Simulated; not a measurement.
# LuAl4Si2, PBEsol: a self-consistent calculation at fixed positions

Program: an electronic-structure code (development build), plane waves with its own PAW datasets. The cell is a crystal's, with a point defect. It was generated, and needn't be a real material.

## Input

Lengths are in Å, energies in eV and positions fractional. Keys for the starting density, mixing and convergence are left out.

```yaml
crystal:
  lattice:
    - [4.083595, 0.001679, -0.002395]
    - [0.001679, 4.083888, 0.001959]
    - [-0.004753, 0.003889, 8.107732]
  atoms:
    - { symbol: Lu, position: [0.019118, 0.99654, 0.503165] }
    - { symbol: Al, position: [0.052731, 0.511492, 0.165914] }
    - { symbol: Al, position: [0.513741, 0.963927, 0.185155] }
    - { symbol: Al, position: [0.970146, 0.515445, 0.852946] }
    - { symbol: Al, position: [0.466266, 0.984068, 0.828164] }
    - { symbol: Si, position: [0.513514, 0.498673, 0.374755] }
    - { symbol: Si, position: [0.51556, 0.47329, 0.642941] }
kpoints:
  mp_grid: { grid: [5, 5, 3], shift: [0.5, 0.5, 0.5] }
magnetization:
  spin_polarized: false
scf:
  occupations: { method: fermi_dirac, width: 0.0692 }
  lower_state_search: "off"
hamiltonian:
  pseudopotentials: { kind: paw }
  xc: pbesol
basis:
  ecutwfc: 420
```

## Result

- Free energy: -17952.7708 eV per cell, -2564.6815 eV per atom (its zero depends on the PAW datasets)
- Energy extrapolated to zero smearing: -17952.7550 eV per cell
- Valence electrons: 45
- k-points at the start of the run: 38
- Spin: not polarised

Electrons near each atom are the smooth valence density's integral over a sphere (radii in Å: Lu 1.40, Al 1.40, Si 1.40). The spheres may overlap, only waves up to 11 Å⁻¹ are summed, and the values aren't ionic charges.

| Atom | Electrons |
|---|---|
| Lu 1 | 22.84 |
| Al 2 | 2.07 |
| Al 3 | 2.09 |
| Al 4 | 2.04 |
| Al 5 | 2.06 |
| Si 6 | 3.67 |
| Si 7 | 3.65 |

Long-wave Fourier components of the smooth valence density, as its integral over the cell times exp(-iG·r), in electrons:

| h k l | d, Å | Re | Im |
|---|---|---|---|
| 0 0 1 | 8.108 | -23.1 | 0.47 |
| 0 1 0 | 4.084 | 15.8 | 0.71 |
| 1 0 0 | 4.084 | 15.6 | -2.36 |
| 0 0 2 | 4.054 | 17.0 | -0.51 |
| 1 0 -1 | 3.649 | -16.2 | 1.69 |
| 0 1 1 | 3.649 | -16.6 | 0.34 |
| 0 1 -1 | 3.646 | -17.3 | -0.30 |
| 1 0 1 | 3.645 | -16.5 | 2.22 |
| 1 1 0 | 2.889 | 17.1 | -1.74 |
| 1 -1 0 | 2.886 | 17.0 | -2.64 |
| 1 0 -2 | 2.879 | 17.2 | -1.27 |
| 0 1 2 | 2.878 | 16.5 | -0.42 |
| 0 1 -2 | 2.876 | 16.8 | 0.92 |
| 1 0 2 | 2.875 | 16.8 | -2.60 |

This state isn't known to be the ground state.
